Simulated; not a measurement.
# Ag3Tb3Ge3, a composed functional: a self-consistent calculation at fixed positions

Program: an electronic-structure code (development build), plane waves with its own PAW datasets. The cell matches entry 1509371 of the Crystallography Open Database, at 1.047 times its volume per atom.

## Input

Lengths are in Å, energies in eV and positions fractional. Keys for the starting density, mixing and convergence are left out.

```yaml
crystal:
  lattice:
    - [7.23217607, 0.0, 0.0]
    - [-3.61608803, 6.26324868, 0.0]
    - [0.0, 0.0, 4.18580938]
  atoms:
    - { symbol: Ag, position: [0.0, 0.0, 0.0] }
    - { symbol: Tb, position: [0.5867, 0.0, 0.0] }
    - { symbol: Tb, position: [0.4133, 0.4133, 0.0] }
    - { symbol: Tb, position: [0.0, 0.5867, 0.0] }
    - { symbol: Ge, position: [0.2467, 0.0, 0.5] }
    - { symbol: Ge, position: [0.7533, 0.7533, 0.5] }
    - { symbol: Ge, position: [0.0, 0.2467, 0.5] }
    - { symbol: Ag, position: [0.3333, 0.6667, 0.5] }
    - { symbol: Ag, position: [0.6667, 0.3333, 0.5] }
kpoints:
  mp_grid: { grid: [3, 3, 4], shift: [0.0, 0.0, 0.5] }
magnetization:
  spin_polarized: false
scf:
  occupations: { method: fermi_dirac, width: 0.0478 }
  lower_state_search: "off"
hamiltonian:
  pseudopotentials: { kind: paw }
  xc: { exchange: rpw86, correlation: lyp }
basis:
  ecutwfc: 420
```

## Result

- Free energy: -65866.7752 eV per cell, -7318.5306 eV per atom (its zero depends on the PAW datasets)
- Energy extrapolated to zero smearing: -65866.6498 eV per cell
- Valence electrons: 156
- k-points at the start of the run: 8
- Spin: not polarised

Electrons near each atom are the smooth valence density's integral over a sphere (radii in Å: Ag 1.40, Tb 1.40, Ge 1.40). The spheres may overlap, only waves up to 11 Å⁻¹ are summed, and the values aren't ionic charges.

| Atom | Electrons |
|---|---|
| Ag 1 | 18.23 |
| Tb 2 | 16.89 |
| Tb 3 | 16.89 |
| Tb 4 | 16.89 |
| Ge 5 | 12.97 |
| Ge 6 | 12.97 |
| Ge 7 | 12.97 |
| Ag 8 | 18.25 |
| Ag 9 | 18.25 |

Long-wave Fourier components of the smooth valence density, as its integral over the cell times exp(-iG·r), in electrons:

| h k l | d, Å | Re | Im |
|---|---|---|---|
| 0 1 0 | 6.263 | 1.44 | 0.00 |
| 1 0 0 | 6.263 | 1.44 | 0.00 |
| 1 -1 0 | 6.263 | 1.42 | 0.00 |
| 0 0 1 | 4.186 | -6.43 | 0.00 |
| 1 1 0 | 3.616 | 15.9 | 4.41 |
| 1 -2 0 | 3.616 | 15.9 | 4.41 |
| 2 -1 0 | 3.616 | 15.9 | -4.41 |
| 0 1 1 | 3.480 | 7.75 | 0.00 |
| 0 1 -1 | 3.480 | 7.75 | 0.00 |
| 1 0 1 | 3.480 | 7.75 | 0.00 |
| 1 0 -1 | 3.480 | 7.75 | 0.00 |
| 1 -1 1 | 3.480 | 7.76 | 0.00 |
| 1 -1 -1 | 3.480 | 7.76 | 0.00 |
| 0 2 0 | 3.132 | 13.1 | 0.00 |

A later search on this cell and these settings reached a state 71 meV per atom lower, so the state above isn't the ground state.
